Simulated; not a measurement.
# InNd3Co, PBE: a self-consistent calculation at fixed positions

Program: an electronic-structure code (development build), plane waves with its own PAW datasets. The cell is a known structure type with other elements put in, at an estimated volume. It was generated, and needn't be a real material.

## Input

Lengths are in Å, energies in eV and positions fractional. Keys for the starting density, mixing and convergence are left out.

```yaml
crystal:
  lattice:
    - [5.056809, 0.0, 0.0]
    - [0.0, 5.056809, 0.0]
    - [0.0, 0.0, 5.056809]
  atoms:
    - { symbol: In, position: [0.0, 0.0, 0.0] }
    - { symbol: Nd, position: [0.5, 0.5, 0.0] }
    - { symbol: Nd, position: [0.0, 0.5, 0.5] }
    - { symbol: Nd, position: [0.5, 0.0, 0.5] }
    - { symbol: Co, position: [0.5, 0.5, 0.5] }
kpoints:
  mp_grid: { grid: [4, 4, 4], shift: [0.0, 0.0, 0.0] }
magnetization:
  spin_polarized: false
scf:
  occupations: { method: gaussian, width: 0.1261 }
  lower_state_search: "off"
hamiltonian:
  pseudopotentials: { kind: paw }
  xc: pbe
basis:
  ecutwfc: 420
```

## Result

- Free energy: -32713.1867 eV per cell, -6542.6373 eV per atom (its zero depends on the PAW datasets)
- Energy extrapolated to zero smearing: -32712.9452 eV per cell
- Valence electrons: 72
- k-points at the start of the run: 10
- Spin: not polarised

Electrons near each atom are the smooth valence density's integral over a sphere (radii in Å: In 1.40, Nd 1.40, Co 1.39). The spheres may overlap, only waves up to 11 Å⁻¹ are summed, and the values aren't ionic charges.

| Atom | Electrons |
|---|---|
| In 1 | 11.46 |
| Nd 2 | 11.73 |
| Nd 3 | 11.73 |
| Nd 4 | 11.73 |
| Co 5 | 17.40 |

Long-wave Fourier components of the smooth valence density, as its integral over the cell times exp(-iG·r), in electrons:

| h k l | d, Å | Re | Im |
|---|---|---|---|
| 0 0 1 | 5.057 | -15.0 | 0.00 |
| 0 1 0 | 5.057 | -15.0 | 0.00 |
| 1 0 0 | 5.057 | -15.0 | 0.00 |
| 0 1 1 | 3.576 | 14.5 | 0.00 |
| 0 1 -1 | 3.576 | 14.5 | 0.00 |
| 1 0 1 | 3.576 | 14.5 | 0.00 |
| 1 0 -1 | 3.576 | 14.5 | 0.00 |
| 1 1 0 | 3.576 | 14.5 | 0.00 |
| 1 -1 0 | 3.576 | 14.5 | 0.00 |
| 1 1 1 | 2.920 | 13.8 | 0.00 |
| 1 1 -1 | 2.920 | 13.8 | 0.00 |
| 1 -1 1 | 2.920 | 13.8 | 0.00 |
| 1 -1 -1 | 2.920 | 13.8 | 0.00 |
| 0 0 2 | 2.528 | 33.1 | 0.00 |

This state isn't known to be the ground state.
